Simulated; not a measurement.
# K2MnSe2O6, PBE: a self-consistent calculation at fixed positions

Program: an electronic-structure code (development build), plane waves with its own PAW datasets. The cell is strained, with displaced atoms. It was generated, and needn't be a real material.

## Input

Lengths are in Å, energies in eV and positions fractional. Keys for the starting density, mixing and convergence are left out.

```yaml
crystal:
  lattice:
    - [2.828585, 4.8856, -0.024699]
    - [-2.78753, 4.861897, -0.022974]
    - [-0.015596, -3.279667, 6.246156]
  atoms:
    - { symbol: K, position: [0.203774, 0.196121, 0.584987] }
    - { symbol: K, position: [0.805174, 0.81046, 0.417386] }
    - { symbol: Mn, position: [0.002452, 0.998872, 0.998632] }
    - { symbol: Se, position: [0.623391, 0.628634, 0.881674] }
    - { symbol: Se, position: [0.3632, 0.376332, 0.111358] }
    - { symbol: O, position: [0.757847, 0.274066, 0.772937] }
    - { symbol: O, position: [0.747647, 0.757142, 0.774788] }
    - { symbol: O, position: [0.268939, 0.750448, 0.76609] }
    - { symbol: O, position: [0.259868, 0.720981, 0.233013] }
    - { symbol: O, position: [0.724754, 0.251745, 0.231067] }
    - { symbol: O, position: [0.252639, 0.2413, 0.225093] }
kpoints:
  mp_grid: { grid: [4, 4, 3], shift: [0.5, 0.5, 0.5] }
magnetization:
  spin_polarized: false
scf:
  occupations: { method: fermi_dirac }
  lower_state_search: "off"
hamiltonian:
  pseudopotentials: { kind: paw }
  xc: pbe
basis:
  ecutwfc: 420
```

## Result

- Free energy: -21314.0694 eV per cell, -1937.6427 eV per atom (its zero depends on the PAW datasets)
- Energy extrapolated to zero smearing: -21313.9456 eV per cell
- Valence electrons: 101
- k-points at the start of the run: 24
- Spin: not polarised

Electrons near each atom are the smooth valence density's integral over a sphere (radii in Å: K 1.40, Mn 1.40, Se 1.40, O 0.95). The spheres may overlap, only waves up to 11 Å⁻¹ are summed, and the values aren't ionic charges.

| Atom | Electrons |
|---|---|
| K 1 | 7.84 |
| K 2 | 7.85 |
| Mn 3 | 14.15 |
| Se 4 | 16.85 |
| Se 5 | 16.82 |
| O 6 | 5.75 |
| O 7 | 5.72 |
| O 8 | 5.73 |
| O 9 | 5.78 |
| O 10 | 5.69 |
| O 11 | 5.71 |

Long-wave Fourier components of the smooth valence density, as its integral over the cell times exp(-iG·r), in electrons:

| h k l | d, Å | Re | Im |
|---|---|---|---|
| 0 0 1 | 6.230 | 26.1 | 0.64 |
| 1 1 -1 | 4.727 | -2.57 | -0.49 |
| 1 0 0 | 4.719 | -2.79 | -1.06 |
| 0 1 0 | 4.688 | -2.31 | 0.25 |
| 1 0 -1 | 4.338 | 11.9 | -0.64 |
| 0 1 -1 | 4.311 | 11.1 | -0.31 |
| 1 1 0 | 4.304 | 11.3 | 0.03 |
| 1 1 -2 | 3.389 | -19.6 | 0.14 |
| 1 0 1 | 3.367 | -18.8 | -0.61 |
| 0 1 1 | 3.357 | -19.3 | -0.12 |
| 0 0 2 | 3.115 | -7.79 | 0.40 |
| 1 0 -2 | 2.976 | 37.7 | -0.54 |
| 0 1 -2 | 2.967 | 36.4 | -0.97 |
| 1 1 1 | 2.952 | 36.0 | -0.05 |

This state isn't known to be the ground state.
